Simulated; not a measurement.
# As4ClO6K, a composed functional: a self-consistent calculation at fixed positions

Program: an electronic-structure code (development build), plane waves with its own PAW datasets. The cell is disordered. It was generated, and needn't be a real material.

## Input

Lengths are in Å, energies in eV and positions fractional. Keys for the starting density, mixing and convergence are left out.

```yaml
crystal:
  lattice:
    - [5.378712, 0.540695, 0.589871]
    - [-1.145462, 6.047832, 0.384156]
    - [0.257279, -1.48117, 6.689322]
  atoms:
    - { symbol: As, position: [0.27866, 0.126919, 0.844794] }
    - { symbol: As, position: [0.974798, 0.706244, 0.115513] }
    - { symbol: As, position: [0.467498, 0.863965, 0.207685] }
    - { symbol: As, position: [0.607234, 0.346598, 0.120123] }
    - { symbol: Cl, position: [0.594054, 0.867202, 0.583093] }
    - { symbol: O, position: [0.158049, 0.397617, 0.227455] }
    - { symbol: O, position: [0.837831, 0.987547, 0.846028] }
    - { symbol: O, position: [0.074233, 0.01034, 0.38137] }
    - { symbol: O, position: [0.406884, 0.62883, 0.886599] }
    - { symbol: O, position: [0.393133, 0.302582, 0.451037] }
    - { symbol: O, position: [0.951443, 0.108379, 0.128213] }
    - { symbol: K, position: [0.874541, 0.424354, 0.649077] }
kpoints:
  mp_grid: { grid: [4, 3, 3], shift: [0.0, 0.5, 0.0] }
magnetization:
  spin_polarized: false
scf:
  occupations: { method: cold, width: 0.0434 }
  lower_state_search: "off"
hamiltonian:
  pseudopotentials: { kind: paw }
  xc: { exchange: pbe, correlation: lyp }
basis:
  ecutwfc: 420
```

## Result

- Free energy: -25433.0556 eV per cell, -2119.4213 eV per atom (its zero depends on the PAW datasets)
- Energy extrapolated to zero smearing: -25433.0554 eV per cell
- Valence electrons: 112
- k-points at the start of the run: 19
- Spin: not polarised

Electrons near each atom are the smooth valence density's integral over a sphere (radii in Å: As 1.40, Cl 1.28, O 0.95, K 1.40). The spheres may overlap, only waves up to 11 Å⁻¹ are summed, and the values aren't ionic charges.

| Atom | Electrons |
|---|---|
| As 1 | 13.31 |
| As 2 | 13.46 |
| As 3 | 13.40 |
| As 4 | 13.45 |
| Cl 5 | 6.05 |
| O 6 | 5.28 |
| O 7 | 5.29 |
| O 8 | 5.26 |
| O 9 | 5.30 |
| O 10 | 5.25 |
| O 11 | 5.28 |
| K 12 | 7.79 |

Long-wave Fourier components of the smooth valence density, as its integral over the cell times exp(-iG·r), in electrons:

| h k l | d, Å | Re | Im |
|---|---|---|---|
| 0 0 1 | 6.728 | 23.7 | -17.6 |
| 0 1 0 | 6.078 | 9.34 | -4.67 |
| 1 0 0 | 5.387 | -4.82 | -4.22 |
| 0 1 -1 | 4.890 | -7.51 | -0.36 |
| 1 0 1 | 4.453 | 2.21 | 0.85 |
| 0 1 1 | 4.207 | 7.06 | 6.26 |
| 1 -1 0 | 4.161 | 4.79 | -9.01 |
| 1 0 -1 | 3.995 | -0.04 | -0.44 |
| 1 1 0 | 3.914 | -5.35 | -4.06 |
| 1 -1 1 | 3.880 | -1.99 | -2.42 |
| 1 1 -1 | 3.407 | 1.18 | 11.5 |
| 0 0 2 | 3.364 | -12.0 | -14.9 |
| 1 1 1 | 3.360 | 14.1 | 0.15 |
| 1 -1 -1 | 3.274 | 2.69 | -14.8 |

This state isn't known to be the ground state.
